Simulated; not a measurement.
# Cu11Sb3, PBE: a self-consistent calculation at fixed positions

Program: an electronic-structure code (development build), plane waves with its own PAW datasets. The cell matches entry 1524607 of the Crystallography Open Database, at 0.994 times its volume per atom.

## Input

Lengths are in Å, energies in eV and positions fractional. Keys for the starting density, mixing and convergence are left out.

```yaml
crystal:
  lattice:
    - [-4.31554, 0.0, 0.0]
    - [0.0, 0.0, 4.714758]
    - [0.0, 9.521335, 2.357379]
  atoms:
    - { symbol: Cu, position: [0.5, 0.253, 0.15] }
    - { symbol: Cu, position: [0.5, 0.403, 0.85] }
    - { symbol: Cu, position: [0.0, 0.167, 0.0] }
    - { symbol: Cu, position: [0.5, 0.12, 0.436] }
    - { symbol: Cu, position: [0.5, 0.556, 0.564] }
    - { symbol: Sb, position: [0.0, 0.989, 0.316] }
    - { symbol: Sb, position: [0.0, 0.305, 0.684] }
    - { symbol: Cu, position: [0.0, 0.596, 0.142] }
    - { symbol: Cu, position: [0.0, 0.738, 0.858] }
    - { symbol: Cu, position: [0.0, 0.453, 0.428] }
    - { symbol: Cu, position: [0.0, 0.881, 0.572] }
    - { symbol: Sb, position: [0.5, 0.833, 0.0] }
    - { symbol: Cu, position: [0.5, 0.69, 0.286] }
    - { symbol: Cu, position: [0.5, 0.976, 0.714] }
kpoints:
  mp_grid: { grid: [4, 4, 2], shift: [0.5, 0.0, 0.5] }
magnetization:
  spin_polarized: false
scf:
  occupations: { method: fermi_dirac }
  lower_state_search: "off"
hamiltonian:
  pseudopotentials: { kind: paw }
  xc: pbe
basis:
  ecutwfc: 420
```

## Result

- Free energy: -92328.6028 eV per cell, -6594.9002 eV per atom (its zero depends on the PAW datasets)
- Energy extrapolated to zero smearing: -92328.5644 eV per cell
- Valence electrons: 254
- k-points at the start of the run: 8
- Spin: not polarised

Electrons near each atom are the smooth valence density's integral over a sphere (radii in Å: Cu 1.40, Sb 1.40). The spheres may overlap, only waves up to 11 Å⁻¹ are summed, and the values aren't ionic charges.

| Atom | Electrons |
|---|---|
| Cu 1 | 18.62 |
| Cu 2 | 18.62 |
| Cu 3 | 18.62 |
| Cu 4 | 18.74 |
| Cu 5 | 18.73 |
| Sb 6 | 13.41 |
| Sb 7 | 13.40 |
| Cu 8 | 18.68 |
| Cu 9 | 18.68 |
| Cu 10 | 18.95 |
| Cu 11 | 18.96 |
| Sb 12 | 13.37 |
| Cu 13 | 18.75 |
| Cu 14 | 18.76 |

Long-wave Fourier components of the smooth valence density, as its integral over the cell times exp(-iG·r), in electrons:

| h k l | d, Å | Re | Im |
|---|---|---|---|
| 0 0 1 | 9.521 | -9.39 | 0.00 |
| 0 0 2 | 4.761 | 9.12 | 0.00 |
| 0 1 0 | 4.577 | -4.26 | 4.20 |
| 0 1 1 | 4.577 | -4.27 | 4.20 |
| 1 0 0 | 4.316 | -5.33 | 0.00 |
| 1 0 1 | 3.931 | 6.02 | 0.00 |
| 1 0 -1 | 3.931 | 6.02 | 0.00 |
| 0 1 2 | 3.785 | -0.17 | -13.2 |
| 0 1 -1 | 3.785 | -0.17 | -13.2 |
| 1 0 2 | 3.197 | 20.6 | 0.00 |
| 1 0 -2 | 3.197 | 20.6 | 0.00 |
| 0 0 3 | 3.174 | -11.5 | 0.00 |
| 1 1 0 | 3.140 | -1.43 | 12.5 |
| 1 1 1 | 3.140 | -1.43 | 12.5 |

This state isn't known to be the ground state.
